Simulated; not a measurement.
# Al5Ni4La2, r2SCAN: a self-consistent calculation at fixed positions

Program: an electronic-structure code (development build), plane waves with its own PAW datasets. The cell is a crystal's, with a point defect. It was generated, and needn't be a real material.

## Input

Lengths are in Å, energies in eV and positions fractional. Keys for the starting density, mixing and convergence are left out.

```yaml
crystal:
  lattice:
    - [5.073468, 3.936142, -0.057393]
    - [5.031423, -3.881543, 0.007029]
    - [0.025434, 0.042247, -5.260647]
  atoms:
    - { symbol: Al, position: [0.475024, 0.918412, 0.758693] }
    - { symbol: Al, position: [0.917663, 0.473608, 0.250263] }
    - { symbol: Al, position: [0.075011, 0.525524, 0.749384] }
    - { symbol: Ni, position: [0.20971, 0.191688, 0.993653] }
    - { symbol: Ni, position: [0.809785, 0.791382, 0.489424] }
    - { symbol: Ni, position: [0.795823, 0.800537, 0.972949] }
    - { symbol: Ni, position: [0.198796, 0.189122, 0.500637] }
    - { symbol: Al, position: [0.065593, 0.927885, 0.751966] }
    - { symbol: Al, position: [0.937607, 0.048732, 0.256282] }
    - { symbol: La, position: [0.658826, 0.333941, 0.751253] }
    - { symbol: La, position: [0.341013, 0.655422, 0.249605] }
kpoints:
  mp_grid: { grid: [3, 3, 4], shift: [0.0, 0.5, 0.0] }
magnetization:
  spin_polarized: false
scf:
  occupations: { method: fermi_dirac, width: 0.0233 }
  lower_state_search: "off"
hamiltonian:
  pseudopotentials: { kind: paw }
  xc: r2scan
basis:
  ecutwfc: 500
```

## Result

- Free energy: -38617.1692 eV per cell, -3510.6517 eV per atom (its zero depends on the PAW datasets)
- Energy extrapolated to zero smearing: -38617.1641 eV per cell
- Valence electrons: 109
- k-points at the start of the run: 19
- Spin: not polarised

Electrons near each atom are the smooth valence density's integral over a sphere (radii in Å: Al 1.40, Ni 1.38, La 1.40). The spheres may overlap, only waves up to 11 Å⁻¹ are summed, and the values aren't ionic charges.

| Atom | Electrons |
|---|---|
| Al 1 | 2.29 |
| Al 2 | 2.30 |
| Al 3 | 2.34 |
| Ni 4 | 17.74 |
| Ni 5 | 17.86 |
| Ni 6 | 17.85 |
| Ni 7 | 17.73 |
| Al 8 | 2.46 |
| Al 9 | 2.33 |
| La 10 | 8.14 |
| La 11 | 8.14 |

Long-wave Fourier components of the smooth valence density, as its integral over the cell times exp(-iG·r), in electrons:

| h k l | d, Å | Re | Im |
|---|---|---|---|
| 1 0 0 | 6.215 | 16.9 | -0.74 |
| 0 1 0 | 6.151 | 14.6 | 1.96 |
| 0 0 1 | 5.260 | -0.09 | 4.18 |
| 1 1 0 | 5.052 | -38.1 | -1.50 |
| 1 0 1 | 4.053 | -11.1 | -0.69 |
| 0 1 -1 | 4.011 | -6.70 | -2.56 |
| 0 1 1 | 3.984 | 7.77 | 1.57 |
| 1 0 -1 | 3.978 | 5.95 | 0.57 |
| 1 -1 0 | 3.908 | 53.9 | -3.55 |
| 1 1 1 | 3.661 | -2.04 | -2.08 |
| 1 1 -1 | 3.626 | 0.23 | 3.05 |
| 1 -1 1 | 3.162 | 7.65 | 2.53 |
| 1 -1 -1 | 3.113 | -7.88 | -0.03 |
| 2 0 0 | 3.107 | -46.6 | 2.08 |

This state isn't known to be the ground state.
